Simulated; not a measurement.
# BaHoPr2O5, PBE +U: a self-consistent calculation at fixed positions

Program: an electronic-structure code (development build), plane waves with its own PAW datasets. The cell is a known structure type with other elements put in, at an estimated volume. It was generated, and needn't be a real material.

## Input

Lengths are in Å, energies in eV and positions fractional. Keys for the starting density, mixing and convergence are left out.

```yaml
crystal:
  lattice:
    - [0.0, 6.215549, 0.0]
    - [3.997281, 0.0, 0.0]
    - [1.998641, 3.107775, -6.098307]
  atoms:
    - { symbol: Ba, position: [0.0, 0.0, 0.0] }
    - { symbol: Ho, position: [0.5, 0.5, 0.0], spin: 4.0 }
    - { symbol: Pr, position: [0.7026, 0.2026, 0.5948], spin: -2.0 }
    - { symbol: Pr, position: [0.2974, 0.7974, 0.4052], spin: -2.0 }
    - { symbol: O, position: [0.115, 0.356, 0.288] }
    - { symbol: O, position: [0.597, 0.356, 0.288] }
    - { symbol: O, position: [0.885, 0.644, 0.712] }
    - { symbol: O, position: [0.403, 0.644, 0.712] }
    - { symbol: O, position: [0.5, 0.0, 0.0] }
kpoints:
  mp_grid: { grid: [3, 5, 3], shift: [0.0, 0.0, 0.0] }
magnetization:
  spin_polarized: true
scf:
  occupations: { method: cold, width: 0.2379 }
hamiltonian:
  pseudopotentials: { kind: paw }
  xc: pbe
  hubbard:
    sites:
      - { species: Ho, l: f, u_eff: 7.2 }
      - { species: Pr, l: f, u_eff: 3.09 }
    projectors: all-electron-ortho-atomic
basis:
  ecutwfc: 420
```

## Result

- Free energy: -33986.7930 eV per cell, -3776.3103 eV per atom (its zero depends on the PAW datasets)
- Energy extrapolated to zero smearing: -33986.7756 eV per cell
- Valence electrons: 87
- k-points at the start of the run: 23 (the crystal's symmetry wasn't imposed)
- Spin: collinear
- Total spin moment of the cell: about -0.8 μB

Electrons near each atom are the smooth valence density's integral over a sphere (radii in Å: Ba 1.40, Ho 1.40, Pr 1.40, O 0.95). The spheres may overlap, only waves up to 11 Å⁻¹ are summed, and the values aren't ionic charges. The spin moments are the program's own, from other spheres that don't overlap.

| Atom | Electrons | Spin moment, μB |
|---|---|---|
| Ba 1 | 7.35 | -0.06 |
| Ho 2 | 19.50 | 3.84 |
| Pr 3 | 10.44 | -2.04 |
| Pr 4 | 10.44 | -2.04 |
| O 5 | 5.62 | 0.02 |
| O 6 | 5.62 | 0.02 |
| O 7 | 5.62 | 0.02 |
| O 8 | 5.62 | 0.02 |
| O 9 | 5.89 | 0.01 |

Long-wave Fourier components of the smooth valence density, as its integral over the cell times exp(-iG·r), in electrons:

| h k l | d, Å | Re | Im |
|---|---|---|---|
| 0 0 1 | 6.098 | 9.05 | 0.00 |
| 1 0 1 | 5.538 | -23.1 | 0.00 |
| 1 0 0 | 5.538 | -23.1 | 0.00 |
| 0 1 1 | 3.799 | -13.9 | 0.00 |
| 0 1 0 | 3.799 | -13.9 | 0.00 |
| 1 0 2 | 3.402 | -3.96 | 0.00 |
| 1 0 -1 | 3.402 | -3.96 | 0.00 |
| 1 -1 0 | 3.362 | 1.77 | 0.00 |
| 1 1 1 | 3.362 | 1.77 | 0.00 |
| 2 0 1 | 3.108 | 15.6 | 0.00 |
| 0 0 2 | 3.049 | 9.58 | 0.00 |
| 1 1 2 | 2.944 | 21.0 | 0.00 |
| 1 -1 -1 | 2.944 | 21.0 | 0.00 |
| 1 -1 1 | 2.944 | 21.0 | 0.00 |

This state isn't known to be the ground state. An open f shell has many self-consistent states, and a run often ends in a higher one.
